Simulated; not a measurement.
# Rh2Ga2, PBE: a self-consistent calculation at fixed positions

Program: an electronic-structure code (development build), plane waves with its own PAW datasets. The cell is disordered. It was generated, and needn't be a real material.

## Input

Lengths are in Å, energies in eV and positions fractional. Keys for the starting density, mixing and convergence are left out.

```yaml
crystal:
  lattice:
    - [4.228272, 0.524857, 0.1848]
    - [-0.233346, 3.565258, -0.653151]
    - [0.097628, -0.205225, 3.648615]
  atoms:
    - { symbol: Rh, position: [0.657439, 0.607746, 0.707956] }
    - { symbol: Rh, position: [0.86795, 0.03037, 0.241049] }
    - { symbol: Ga, position: [0.237144, 0.483157, 0.129317] }
    - { symbol: Ga, position: [0.340177, 0.084681, 0.539617] }
kpoints:
  mp_grid: { grid: [4, 5, 5], shift: [0.0, 0.0, 0.5] }
magnetization:
  spin_polarized: false
scf:
  occupations: { method: fermi_dirac }
  lower_state_search: "off"
hamiltonian:
  pseudopotentials: { kind: paw }
  xc: pbe
basis:
  ecutwfc: 420
```

## Result

- Free energy: -20370.5864 eV per cell, -5092.6466 eV per atom (its zero depends on the PAW datasets)
- Energy extrapolated to zero smearing: -20370.5507 eV per cell
- Valence electrons: 60
- k-points at the start of the run: 51
- Spin: not polarised

Electrons near each atom are the smooth valence density's integral over a sphere (radii in Å: Rh 1.40, Ga 1.40). The spheres may overlap, only waves up to 11 Å⁻¹ are summed, and the values aren't ionic charges.

| Atom | Electrons |
|---|---|
| Rh 1 | 16.63 |
| Rh 2 | 16.74 |
| Ga 3 | 12.73 |
| Ga 4 | 12.99 |

Long-wave Fourier components of the smooth valence density, as the integral over the cell of the density times exp(-iG·r), in electrons:

| h k l | d, Å | Re | Im |
|---|---|---|---|
| 1 0 0 | 4.247 | -3.15 | 1.47 |
| 0 0 1 | 3.542 | -5.30 | -5.13 |
| 0 1 0 | 3.522 | 1.14 | -0.76 |
| 0 1 -1 | 2.865 | -3.06 | 11.5 |
| 1 0 1 | 2.829 | 1.68 | -14.7 |
| 1 1 0 | 2.804 | -2.15 | 0.55 |
| 1 -1 0 | 2.627 | 14.0 | 5.19 |
| 1 0 -1 | 2.623 | 11.5 | 12.5 |
| 1 -1 1 | 2.384 | 15.9 | 17.2 |
| 1 1 -1 | 2.366 | -13.1 | 19.3 |
| 0 1 1 | 2.242 | -15.3 | -4.79 |
| 2 0 0 | 2.123 | -13.6 | 5.94 |
| 1 1 1 | 2.062 | 22.3 | 3.14 |
| 1 -1 -1 | 1.913 | -14.5 | 9.56 |

This state isn't known to be the ground state.
